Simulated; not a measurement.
# Zn8Te8, PBE: a self-consistent calculation at fixed positions

Program: an electronic-structure code (development build), plane waves with its own PAW datasets. The cell is a known structure type with other elements put in, then strained and with its atoms displaced. It was generated, and needn't be a real material.

## Input

Lengths are in Å, energies in eV and positions fractional. Keys for the starting density, mixing and convergence are left out.

```yaml
crystal:
  lattice:
    - [-0.00449, -0.036409, 5.713109]
    - [5.92092, -5.977741, 2.890042]
    - [6.035948, 6.088279, -2.899465]
  atoms:
    - { symbol: Zn, position: [0.249433, 0.858346, 0.303673] }
    - { symbol: Zn, position: [0.08476, 0.683966, 0.858788] }
    - { symbol: Zn, position: [0.766915, 0.152509, 0.694379] }
    - { symbol: Zn, position: [0.915783, 0.30326, 0.153405] }
    - { symbol: Zn, position: [0.251939, 0.301255, 0.844767] }
    - { symbol: Zn, position: [0.417625, 0.863167, 0.699299] }
    - { symbol: Zn, position: [0.719935, 0.691653, 0.153763] }
    - { symbol: Zn, position: [0.603122, 0.155432, 0.304849] }
    - { symbol: Te, position: [0.251065, 0.990474, 0.017431] }
    - { symbol: Te, position: [0.760135, 0.001564, 0.016549] }
    - { symbol: Te, position: [0.495784, 0.513664, 0.504445] }
    - { symbol: Te, position: [0.007316, 0.495978, 0.493667] }
    - { symbol: Te, position: [0.669118, 0.512517, 0.822558] }
    - { symbol: Te, position: [0.161577, 0.176787, 0.49619] }
    - { symbol: Te, position: [0.318542, 0.504693, 0.153152] }
    - { symbol: Te, position: [0.840942, 0.830846, 0.500128] }
kpoints:
  mp_grid: { grid: [4, 2, 2], shift: [0.5, 0.0, 0.5] }
magnetization:
  spin_polarized: false
scf:
  occupations: { method: fermi_dirac }
  lower_state_search: "off"
hamiltonian:
  pseudopotentials: { kind: paw }
  xc: pbe
basis:
  ecutwfc: 420
```

## Result

- Free energy: -82387.4771 eV per cell, -5149.2173 eV per atom (its zero depends on the PAW datasets)
- Energy extrapolated to zero smearing: -82387.3488 eV per cell
- Valence electrons: 224
- k-points at the start of the run: 8
- Spin: not polarised

Electrons near each atom are the smooth valence density's integral over a sphere (radii in Å: Zn 1.40, Te 1.40). The spheres may overlap, only waves up to 11 Å⁻¹ are summed, and the values aren't ionic charges.

| Atom | Electrons |
|---|---|
| Zn 1 | 10.88 |
| Zn 2 | 10.88 |
| Zn 3 | 10.85 |
| Zn 4 | 10.88 |
| Zn 5 | 10.86 |
| Zn 6 | 10.85 |
| Zn 7 | 10.89 |
| Zn 8 | 10.87 |
| Te 9 | 14.06 |
| Te 10 | 14.06 |
| Te 11 | 14.13 |
| Te 12 | 14.16 |
| Te 13 | 14.06 |
| Te 14 | 14.09 |
| Te 15 | 14.00 |
| Te 16 | 14.05 |

Long-wave Fourier components of the smooth valence density, as the integral over the cell of the density times exp(-iG·r), in electrons:

| h k l | d, Å | Re | Im |
|---|---|---|---|
| 0 0 1 | 8.558 | -3.31 | -2.93 |
| 0 1 0 | 8.402 | -4.21 | 1.12 |
| 0 1 -1 | 6.014 | 10.5 | 5.54 |
| 0 1 1 | 5.978 | 10.1 | -1.61 |
| 1 1 -1 | 5.186 | 1.63 | 3.25 |
| 1 0 -1 | 5.157 | -0.60 | -0.69 |
| 1 1 0 | 5.152 | 0.17 | -3.49 |
| 1 0 0 | 5.135 | 2.50 | -0.67 |
| 0 0 2 | 4.279 | 16.3 | -5.42 |
| 0 2 0 | 4.201 | 17.2 | -2.99 |
| 1 1 -2 | 3.953 | -7.94 | 9.93 |
| 1 0 -2 | 3.935 | 10.4 | -7.46 |
| 1 2 -1 | 3.919 | 14.0 | 0.85 |
| 1 1 1 | 3.908 | 8.50 | -0.98 |

This state isn't known to be the ground state.
